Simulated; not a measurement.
# Li2Rh2Ga8, PBE: a self-consistent calculation at fixed positions

Program: an electronic-structure code (development build), plane waves with its own PAW datasets. The cell is a known structure type with other elements put in, then strained and with its atoms displaced. It was generated, and needn't be a real material.

## Input

Lengths are in Å, energies in eV and positions fractional. Keys for the starting density, mixing and convergence are left out.

```yaml
crystal:
  lattice:
    - [0.106808, 6.201448, -0.026957]
    - [5.959681, 0.106808, -0.003149]
    - [3.03596, 3.17738, -5.217042]
  atoms:
    - { symbol: Li, position: [0.995767, 0.988071, 0.027993] }
    - { symbol: Li, position: [0.505677, 0.509466, 0.996432] }
    - { symbol: Rh, position: [0.241474, 0.279045, 0.504377] }
    - { symbol: Rh, position: [0.735109, 0.749755, 0.505538] }
    - { symbol: Ga, position: [0.712595, 0.543145, 0.262292] }
    - { symbol: Ga, position: [0.53808, 0.039829, 0.267522] }
    - { symbol: Ga, position: [0.04175, 0.215936, 0.26405] }
    - { symbol: Ga, position: [0.201151, 0.705852, 0.275444] }
    - { symbol: Ga, position: [0.76401, 0.284125, 0.747945] }
    - { symbol: Ga, position: [0.971365, 0.81162, 0.711613] }
    - { symbol: Ga, position: [0.487297, 0.014596, 0.693504] }
    - { symbol: Ga, position: [0.287252, 0.452287, 0.718789] }
kpoints:
  mp_grid: { grid: [4, 4, 4], shift: [0.5, 0.5, 0.0] }
magnetization:
  spin_polarized: false
scf:
  occupations: { method: fermi_dirac }
  lower_state_search: "off"
hamiltonian:
  pseudopotentials: { kind: paw }
  xc: pbe
basis:
  ecutwfc: 420
```

## Result

- Free energy: -43482.8290 eV per cell, -3623.5691 eV per atom (its zero depends on the PAW datasets)
- Energy extrapolated to zero smearing: -43482.7502 eV per cell
- Valence electrons: 144
- k-points at the start of the run: 32
- Spin: not polarised

Electrons near each atom are the smooth valence density's integral over a sphere (radii in Å: Li 1.40, Rh 1.40, Ga 1.40). The spheres may overlap, only waves up to 11 Å⁻¹ are summed, and the values aren't ionic charges.

| Atom | Electrons |
|---|---|
| Li 1 | 3.20 |
| Li 2 | 3.14 |
| Rh 3 | 16.67 |
| Rh 4 | 16.58 |
| Ga 5 | 12.04 |
| Ga 6 | 12.10 |
| Ga 7 | 12.01 |
| Ga 8 | 12.10 |
| Ga 9 | 12.08 |
| Ga 10 | 11.99 |
| Ga 11 | 12.13 |
| Ga 12 | 12.22 |

Long-wave Fourier components of the smooth valence density, as its integral over the cell times exp(-iG·r), in electrons:

| h k l | d, Å | Re | Im |
|---|---|---|---|
| 1 0 1 | 5.346 | 0.59 | 0.28 |
| 1 0 0 | 5.304 | -1.65 | 1.49 |
| 0 0 1 | 5.202 | -37.9 | -0.41 |
| 0 1 1 | 5.171 | 4.74 | -0.17 |
| 0 1 0 | 5.168 | -0.98 | -4.32 |
| 1 1 1 | 4.372 | 6.41 | -2.84 |
| 1 -1 0 | 4.222 | 9.82 | 1.08 |
| 1 1 2 | 3.358 | -12.4 | 2.22 |
| 1 1 0 | 3.336 | -19.6 | 7.29 |
| 1 -1 1 | 3.287 | -13.7 | -1.23 |
| 1 -1 -1 | 3.269 | -17.8 | -4.74 |
| 2 0 1 | 3.099 | -5.94 | 1.46 |
| 1 0 2 | 3.038 | -2.40 | -0.01 |
| 1 0 -1 | 3.015 | 3.04 | 4.38 |

This state isn't known to be the ground state.
